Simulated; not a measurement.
# BaGaHSn, a composed functional: a self-consistent calculation at fixed positions

Program: an electronic-structure code (development build), plane waves with its own PAW datasets. The cell is strained, with displaced atoms. It was generated, and needn't be a real material.

## Input

Lengths are in Å, energies in eV and positions fractional. Keys for the starting density, mixing and convergence are left out.

```yaml
crystal:
  lattice:
    - [4.450787, 0.003534, 0.017704]
    - [-2.222333, 3.86373, -0.022006]
    - [0.020573, -0.017652, 5.240148]
  atoms:
    - { symbol: Ba, position: [0.000416, 0.006646, 0.019411] }
    - { symbol: Ga, position: [0.628704, 0.302912, 0.541312] }
    - { symbol: H, position: [0.672018, 0.346709, 0.896989] }
    - { symbol: Sn, position: [0.339482, 0.624504, 0.469445] }
kpoints:
  mp_grid: { grid: [3, 3, 2], shift: [0, 0, 0] }
magnetization:
  spin_polarized: false
scf:
  occupations: { method: fermi_dirac }
hamiltonian:
  pseudopotentials: { kind: paw }
  xc:
    exchange: pbe
    correlation: pbe
    exx: [{ coeff: 0.347, omega: 0.497 }, { coeff: 0.083 }]
basis:
  ecutwfc: 420
```

## Result

The hybrid ran on the mesh above. Its free energy and density were then corrected to a 5×5×4 mesh, by adding the change that a PBE run showed between the two meshes.

- Free energy: -15786.6015 eV per cell, -3946.6504 eV per atom (its zero depends on the PAW datasets)
- Valence electrons: 38
- k-points at the start of the run: 10
- Spin: not polarised

Electrons near each atom are the smooth valence density's integral over a sphere (radii in Å: Ba 1.40, Ga 1.40, H 0.66, Sn 1.40). The spheres may overlap, only waves up to 11 Å⁻¹ are summed, and the values aren't ionic charges.

| Atom | Electrons |
|---|---|
| Ba 1 | 7.39 |
| Ga 2 | 12.16 |
| H 3 | 0.65 |
| Sn 4 | 12.50 |

Long-wave Fourier components of the smooth valence density, as its integral over the cell times exp(-iG·r), in electrons:

| h k l | d, Å | Re | Im |
|---|---|---|---|
| 0 0 1 | 5.240 | -14.8 | 0.43 |
| 0 1 0 | 3.865 | -5.94 | -3.58 |
| 1 0 0 | 3.860 | -7.79 | -0.27 |
| 1 -1 0 | 3.854 | -2.33 | 0.06 |
| 0 1 -1 | 3.121 | 8.31 | 2.27 |
| 1 -1 1 | 3.120 | 13.4 | -1.94 |
| 1 0 1 | 3.113 | 10.4 | -0.35 |
| 1 0 -1 | 3.103 | 17.4 | 2.48 |
| 0 1 1 | 3.101 | 15.8 | 1.68 |
| 1 -1 -1 | 3.090 | 5.05 | 0.84 |
| 0 0 2 | 2.620 | 16.5 | -1.44 |
| 1 1 0 | 2.232 | 14.7 | 4.34 |
| 1 -2 0 | 2.228 | 14.5 | -4.07 |
| 2 -1 0 | 2.225 | 14.8 | 0.19 |

This state isn't known to be the ground state.
